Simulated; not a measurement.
# Li7F8, PBE: a self-consistent calculation at fixed positions

Program: an electronic-structure code (development build), plane waves with its own PAW datasets. The cell is a crystal's, with a point defect. It was generated, and needn't be a real material.

## Input

Lengths are in Å, energies in eV and positions fractional. Keys for the starting density, mixing and convergence are left out.

```yaml
crystal:
  lattice:
    - [0.0, 4.04763901, 4.04763901]
    - [4.04763901, 0.0, 4.04763901]
    - [4.04763901, 4.04763901, 0.0]
  atoms:
    - { symbol: Li, position: [0.0, 0.0, 0.5] }
    - { symbol: Li, position: [0.0, 0.5, 0.0] }
    - { symbol: Li, position: [0.0, 0.5, 0.5] }
    - { symbol: Li, position: [0.5, 0.0, 0.0] }
    - { symbol: Li, position: [0.5, 0.0, 0.5] }
    - { symbol: Li, position: [0.5, 0.5, 0.0] }
    - { symbol: Li, position: [0.5, 0.5, 0.5] }
    - { symbol: F, position: [0.25, 0.25, 0.25] }
    - { symbol: F, position: [0.262384726, 0.262384726, 0.737615274], spin: 0.1667 }
    - { symbol: F, position: [0.262384726, 0.737615274, 0.262384726], spin: 0.1667 }
    - { symbol: F, position: [0.262384726, 0.737615274, 0.737615274], spin: 0.1667 }
    - { symbol: F, position: [0.737615274, 0.262384726, 0.262384726], spin: 0.1667 }
    - { symbol: F, position: [0.737615274, 0.262384726, 0.737615274], spin: 0.1667 }
    - { symbol: F, position: [0.737615274, 0.737615274, 0.262384726], spin: 0.1667 }
    - { symbol: F, position: [0.75, 0.75, 0.75] }
kpoints:
  mp_grid: { grid: [4, 4, 4], shift: [0.0, 0.0, 0.0] }
magnetization:
  spin_polarized: true
scf:
  occupations: { method: fermi_dirac, width: 0.0426 }
hamiltonian:
  pseudopotentials: { kind: paw }
  xc: pbe
basis:
  ecutwfc: 420
```

## Result

- Free energy: -7918.0253 eV per cell, -527.8684 eV per atom (its zero depends on the PAW datasets)
- Energy extrapolated to zero smearing: -7917.9957 eV per cell
- Valence electrons: 77
- k-points at the start of the run: 8
- Spin: collinear
- Total spin moment of the cell: about 1.0 μB

Electrons near each atom are the smooth valence density's integral over a sphere (radii in Å: Li 1.40, F 0.96). The spheres may overlap, only waves up to 11 Å⁻¹ are summed, and the values aren't ionic charges. The spin moments are the program's own, from other spheres that don't overlap.

| Atom | Electrons | Spin moment, μB |
|---|---|---|
| Li 1 | 3.50 | 0.00 |
| Li 2 | 3.50 | 0.00 |
| Li 3 | 3.50 | 0.00 |
| Li 4 | 3.50 | 0.00 |
| Li 5 | 3.50 | 0.00 |
| Li 6 | 3.50 | 0.00 |
| Li 7 | 4.32 | 0.00 |
| F 8 | 6.74 | 0.03 |
| F 9 | 6.69 | 0.14 |
| F 10 | 6.69 | 0.14 |
| F 11 | 6.69 | 0.14 |
| F 12 | 6.69 | 0.14 |
| F 13 | 6.69 | 0.14 |
| F 14 | 6.69 | 0.14 |
| F 15 | 6.74 | 0.03 |

Long-wave Fourier components of the smooth valence density, as its integral over the cell times exp(-iG·r), in electrons:

| h k l | d, Å | Re | Im |
|---|---|---|---|
| 0 0 1 | 4.674 | -5.25 | 0.00 |
| 0 1 0 | 4.674 | -5.25 | 0.00 |
| 1 0 0 | 4.674 | -5.25 | 0.00 |
| 1 1 1 | 4.674 | -5.25 | 0.00 |
| 0 1 1 | 4.048 | -1.98 | 0.00 |
| 1 0 1 | 4.048 | -1.98 | 0.00 |
| 1 1 0 | 4.048 | -1.98 | 0.00 |
| 0 1 -1 | 2.862 | -1.48 | 0.00 |
| 1 0 -1 | 2.862 | -1.48 | 0.00 |
| 1 1 2 | 2.862 | -1.48 | 0.00 |
| 1 2 1 | 2.862 | -1.48 | 0.00 |
| 1 -1 0 | 2.862 | -1.48 | 0.00 |
| 2 1 1 | 2.862 | -1.48 | 0.00 |
| 0 1 2 | 2.441 | -0.93 | 0.00 |

This state isn't known to be the ground state.
